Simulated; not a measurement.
# F6Pd2O2K2, a composed functional: a self-consistent calculation at fixed positions

Program: an electronic-structure code (development build), plane waves with its own PAW datasets. The cell is a slab in vacuum. It was generated, and needn't be a real material.

## Input

Lengths are in Å, energies in eV and positions fractional. Keys for the starting density, mixing and convergence are left out.

```yaml
crystal:
  lattice:
    - [7.477087, 0.0, 0.0]
    - [-1.237254, 4.36531, 0.0]
    - [0.0, 0.0, 22.07588666]
  atoms:
    - { symbol: F, position: [0.411975, 0.491402, 0.53277961] }
    - { symbol: F, position: [0.626508, 0.569664, 0.3850355] }
    - { symbol: Pd, position: [0.224624, 0.15469, 0.55379034] }
    - { symbol: Pd, position: [0.825106, 0.975386, 0.40814888] }
    - { symbol: F, position: [0.229793, 0.093341, 0.47081629] }
    - { symbol: F, position: [0.853186, 0.043986, 0.6149645] }
    - { symbol: O, position: [0.435569, 0.042317, 0.56699723] }
    - { symbol: O, position: [0.623464, 0.088726, 0.42264998] }
    - { symbol: K, position: [0.290234, 0.66164, 0.40250469] }
    - { symbol: K, position: [0.7552, 0.454435, 0.54989982] }
    - { symbol: F, position: [0.108477, 0.757276, 0.576681] }
    - { symbol: F, position: [0.969052, 0.360035, 0.43060813] }
kpoints:
  mp_grid: { grid: [3, 4, 1], shift: [0.5, 0.0, 0.0] }
magnetization:
  spin_polarized: false
scf:
  occupations: { method: fermi_dirac, width: 0.1432 }
  lower_state_search: "off"
hamiltonian:
  pseudopotentials: { kind: paw }
  xc:
    exchange: { pbe: { weight: 1.0, kappa: 1.032, mu: 0.2731 } }
    correlation: { pbe: { weight: 1.0, beta: 0.0556 } }
efield:
  axis: 3
  dipole_correction: true
basis:
  ecutwfc: 420
```

## Result

- Free energy: -23180.1799 eV per cell, -1931.6817 eV per atom (its zero depends on the PAW datasets)
- Energy extrapolated to zero smearing: -23179.7782 eV per cell
- Valence electrons: 108
- k-points at the start of the run: 7
- Spin: not polarised

Electrons near each atom are the smooth valence density's integral over a sphere (radii in Å: F 0.96, Pd 1.40, O 0.95, K 1.40). The spheres may overlap, only waves up to 11 Å⁻¹ are summed, and the values aren't ionic charges.

| Atom | Electrons |
|---|---|
| F 1 | 6.73 |
| F 2 | 6.62 |
| Pd 3 | 18.13 |
| Pd 4 | 17.76 |
| F 5 | 6.71 |
| F 6 | 6.53 |
| O 7 | 5.44 |
| O 8 | 5.51 |
| K 9 | 7.84 |
| K 10 | 7.84 |
| F 11 | 6.71 |
| F 12 | 6.74 |

Long-wave Fourier components of the smooth valence density, as its integral over the cell times exp(-iG·r), in electrons:

| h k l | d, Å | Re | Im |
|---|---|---|---|
| 0 0 1 | 22.076 | -94.8 | -5.96 |
| 0 0 2 | 11.038 | 60.2 | 7.74 |
| 0 0 3 | 7.359 | -17.2 | -3.34 |
| 1 0 0 | 7.194 | 5.17 | -2.09 |
| 1 0 1 | 6.840 | 6.85 | 7.01 |
| 1 0 -1 | 6.840 | -15.1 | 2.87 |
| 1 0 2 | 6.027 | -17.9 | -13.6 |
| 1 0 -2 | 6.027 | 20.5 | -9.94 |
| 0 0 4 | 5.519 | -19.9 | -6.08 |
| 1 0 3 | 5.144 | 25.1 | 17.0 |
| 1 0 -3 | 5.144 | -20.3 | 19.9 |
| 0 0 5 | 4.415 | 41.1 | 16.9 |
| 1 0 4 | 4.379 | -26.9 | -14.2 |
| 1 0 -4 | 4.379 | 15.2 | -27.5 |

This state isn't known to be the ground state.
